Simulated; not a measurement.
# Mn2Fe2O6, PBE +U: a self-consistent calculation at fixed positions

Program: an electronic-structure code (development build), plane waves with its own PAW datasets. The cell is a known structure type with other elements put in, at an estimated volume. It was generated, and needn't be a real material.

## Input

Lengths are in Å, energies in eV and positions fractional. Keys for the starting density, mixing and convergence are left out.

```yaml
crystal:
  lattice:
    - [3.46063697, 0.0, 0.0]
    - [0.0, 3.46063697, 0.0]
    - [0.0, 0.0, 7.03656064]
  atoms:
    - { symbol: Mn, position: [0.0, 0.0, 0.0], spin: -4.5 }
    - { symbol: Mn, position: [0.0, 0.0, 0.5], spin: -4.5 }
    - { symbol: Fe, position: [0.5, 0.5, 0.2615], spin: 4.0 }
    - { symbol: Fe, position: [0.5, 0.5, 0.7615], spin: 4.0 }
    - { symbol: O, position: [0.5, 0.5, 0.0305] }
    - { symbol: O, position: [0.5, 0.5, 0.5305] }
    - { symbol: O, position: [0.5, 0.0, 0.2815] }
    - { symbol: O, position: [0.5, 0.0, 0.7815] }
    - { symbol: O, position: [0.0, 0.5, 0.2815] }
    - { symbol: O, position: [0.0, 0.5, 0.7815] }
kpoints:
  mp_grid: { grid: [5, 5, 3], shift: [0.5, 0.5, 0.0] }
magnetization:
  spin_polarized: true
scf:
  occupations: { method: fermi_dirac }
hamiltonian:
  pseudopotentials: { kind: paw }
  xc: pbe
  hubbard:
    projectors: all-electron-ortho-atomic
    sites:
      - { species: Fe, l: d, u_eff: 5.62 }
      - { species: Mn, l: d, u_eff: 3.54 }
basis:
  ecutwfc: 420
```

## Result

- Free energy: -20145.1704 eV per cell, -2014.5170 eV per atom (its zero depends on the PAW datasets)
- Energy extrapolated to zero smearing: -20145.1574 eV per cell
- Valence electrons: 98
- k-points at the start of the run: 38 (the crystal's symmetry wasn't imposed)
- Spin: collinear
- Total spin moment of the cell: about -5.9 μB

Electrons near each atom are the smooth valence density's integral over a sphere (radii in Å: Mn 1.40, Fe 1.40, O 0.95). The spheres may overlap, only waves up to 11 Å⁻¹ are summed, and the values aren't ionic charges. The spin moments are the program's own, from other spheres that don't overlap.

| Atom | Electrons | Spin moment, μB |
|---|---|---|
| Mn 1 | 13.85 | -4.35 |
| Mn 2 | 13.85 | -4.35 |
| Fe 3 | 19.36 | 1.55 |
| Fe 4 | 19.36 | 1.55 |
| O 5 | 5.91 | 0.02 |
| O 6 | 5.91 | 0.02 |
| O 7 | 5.91 | -0.03 |
| O 8 | 5.92 | -0.05 |
| O 9 | 5.92 | -0.05 |
| O 10 | 5.91 | -0.03 |

Long-wave Fourier components of the smooth valence density, as the integral over the cell of the density times exp(-iG·r), in electrons:

| h k l | d, Å | Re | Im |
|---|---|---|---|
| 0 0 2 | 3.518 | -10.7 | 7.45 |
| 0 1 0 | 3.461 | -11.6 | 0.00 |
| 1 0 0 | 3.461 | -11.6 | 0.00 |
| 0 1 1 | 3.105 | 0.00 | 0.07 |
| 1 0 1 | 3.105 | 0.00 | -0.07 |
| 0 1 2 | 2.467 | 30.6 | 0.15 |
| 0 1 -2 | 2.467 | 30.5 | -0.18 |
| 1 0 2 | 2.467 | 30.6 | 0.15 |
| 1 0 -2 | 2.467 | 30.5 | -0.18 |
| 1 1 0 | 2.447 | 30.0 | -0.01 |
| 1 -1 0 | 2.447 | 30.0 | 0.00 |
| 1 -1 1 | 2.311 | 0.01 | 0.03 |
| 1 -1 -1 | 2.311 | -0.01 | 0.03 |
| 1 1 2 | 2.009 | 15.7 | -4.68 |

This state isn't known to be the ground state.
